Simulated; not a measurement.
# O6H4, r2SCAN: a self-consistent calculation at fixed positions

Program: an electronic-structure code (development build), plane waves with its own PAW datasets. The cell is disordered. It was generated, and needn't be a real material.

## Input

Lengths are in Å, energies in eV and positions fractional. Keys for the starting density, mixing and convergence are left out.

```yaml
crystal:
  lattice:
    - [4.588115, 0.5244, 0.298351]
    - [0.454232, 3.87716, -0.438885]
    - [0.252388, 0.037026, 4.387114]
  atoms:
    - { symbol: O, position: [0.571535, 0.119471, 0.223781] }
    - { symbol: O, position: [0.719984, 0.022831, 0.663229] }
    - { symbol: O, position: [0.586139, 0.603871, 0.885346] }
    - { symbol: O, position: [0.110109, 0.532707, 0.359996] }
    - { symbol: O, position: [0.270528, 0.269435, 0.89834] }
    - { symbol: O, position: [0.176245, 0.026781, 0.481241] }
    - { symbol: H, position: [0.741077, 0.424134, 0.465685] }
    - { symbol: H, position: [0.879369, 0.240147, 0.979966] }
    - { symbol: H, position: [0.982794, 0.909019, 0.144239] }
    - { symbol: H, position: [0.194753, 0.722166, 0.781886] }
kpoints:
  mp_grid: { grid: [4, 5, 4], shift: [0.0, 0.0, 0.0] }
magnetization:
  spin_polarized: false
scf:
  occupations: { method: tetrahedron }
  lower_state_search: "off"
hamiltonian:
  pseudopotentials: { kind: paw }
  xc: r2scan
total_charge: 1
basis:
  ecutwfc: 500
```

## Result

- Free energy: -3443.2195 eV per cell, -344.3220 eV per atom (its zero depends on the PAW datasets)
- Valence electrons: 39
- k-points at the start of the run: 42
- Spin: not polarised

Electrons near each atom are the smooth valence density's integral over a sphere (radii in Å: O 0.95, H 0.66). The spheres may overlap, only waves up to 11 Å⁻¹ are summed, and the values aren't ionic charges.

| Atom | Electrons |
|---|---|
| O 1 | 5.09 |
| O 2 | 5.08 |
| O 3 | 5.11 |
| O 4 | 5.13 |
| O 5 | 5.11 |
| O 6 | 5.10 |
| H 7 | 0.29 |
| H 8 | 0.34 |
| H 9 | 0.35 |
| H 10 | 0.30 |

Long-wave Fourier components of the smooth valence density, as its integral over the cell times exp(-iG·r), in electrons:

| h k l | d, Å | Re | Im |
|---|---|---|---|
| 1 0 0 | 4.465 | -3.10 | -2.42 |
| 0 0 1 | 4.326 | -1.60 | 1.20 |
| 0 1 0 | 3.801 | 3.70 | -5.51 |
| 1 0 1 | 3.365 | -9.89 | -0.86 |
| 1 1 0 | 3.301 | -4.55 | 4.50 |
| 0 1 -1 | 3.055 | -4.35 | -1.85 |
| 1 0 -1 | 2.900 | -3.86 | 4.16 |
| 0 1 1 | 2.691 | -5.99 | -0.96 |
| 1 1 -1 | 2.626 | -5.21 | -3.14 |
| 1 1 1 | 2.622 | 2.64 | 0.28 |
| 1 -1 0 | 2.609 | 1.17 | 1.41 |
| 1 -1 1 | 2.429 | 2.13 | 8.98 |
| 2 0 0 | 2.233 | -4.15 | -11.2 |
| 0 0 2 | 2.163 | -0.54 | 6.05 |

This state isn't known to be the ground state.
